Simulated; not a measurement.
# BiSb, r2SCAN: a self-consistent calculation at fixed positions

Program: an electronic-structure code (development build), plane waves with its own PAW datasets. The cell is a known structure type with other elements put in, at an estimated volume. It was generated, and needn't be a real material.

## Input

Lengths are in Å, energies in eV and positions fractional. Keys for the starting density, mixing and convergence are left out.

```yaml
crystal:
  lattice:
    - [3.921924, 0.0, 0.0]
    - [0.0, 3.921924, 0.0]
    - [0.0, 0.0, 3.921924]
  atoms:
    - { symbol: Bi, position: [0.0, 0.0, 0.0] }
    - { symbol: Sb, position: [0.5, 0.5, 0.5] }
kpoints:
  mp_grid: { grid: [5, 5, 5], shift: [0.5, 0.5, 0.5] }
magnetization:
  spin_polarized: false
scf:
  occupations: { method: fermi_dirac, width: 0.0197 }
  lower_state_search: "off"
hamiltonian:
  pseudopotentials: { kind: paw }
  xc: r2scan
basis:
  ecutwfc: 500
```

## Result

- Free energy: -18909.4586 eV per cell, -9454.7293 eV per atom (its zero depends on the PAW datasets)
- Energy extrapolated to zero smearing: -18909.4542 eV per cell
- Valence electrons: 30
- k-points at the start of the run: 10
- Spin: not polarised

Electrons near each atom are the smooth valence density's integral over a sphere (radii in Å: Bi 1.40, Sb 1.40). The spheres may overlap, only waves up to 11 Å⁻¹ are summed, and the values aren't ionic charges.

| Atom | Electrons |
|---|---|
| Bi 1 | 12.67 |
| Sb 2 | 12.95 |

Long-wave Fourier components of the smooth valence density, as its integral over the cell times exp(-iG·r), in electrons:

| h k l | d, Å | Re | Im |
|---|---|---|---|
| 0 0 1 | 3.922 | -0.74 | 0.00 |
| 0 1 0 | 3.922 | -0.74 | 0.00 |
| 1 0 0 | 3.922 | -0.74 | 0.00 |
| 0 1 1 | 2.773 | 15.4 | 0.00 |
| 0 1 -1 | 2.773 | 15.4 | 0.00 |
| 1 0 1 | 2.773 | 15.4 | 0.00 |
| 1 0 -1 | 2.773 | 15.4 | 0.00 |
| 1 1 0 | 2.773 | 15.4 | 0.00 |
| 1 -1 0 | 2.773 | 15.4 | 0.00 |
| 1 1 1 | 2.264 | -1.29 | 0.00 |
| 1 1 -1 | 2.264 | -1.29 | 0.00 |
| 1 -1 1 | 2.264 | -1.29 | 0.00 |
| 1 -1 -1 | 2.264 | -1.29 | 0.00 |
| 0 0 2 | 1.961 | 9.87 | 0.00 |

This state isn't known to be the ground state.
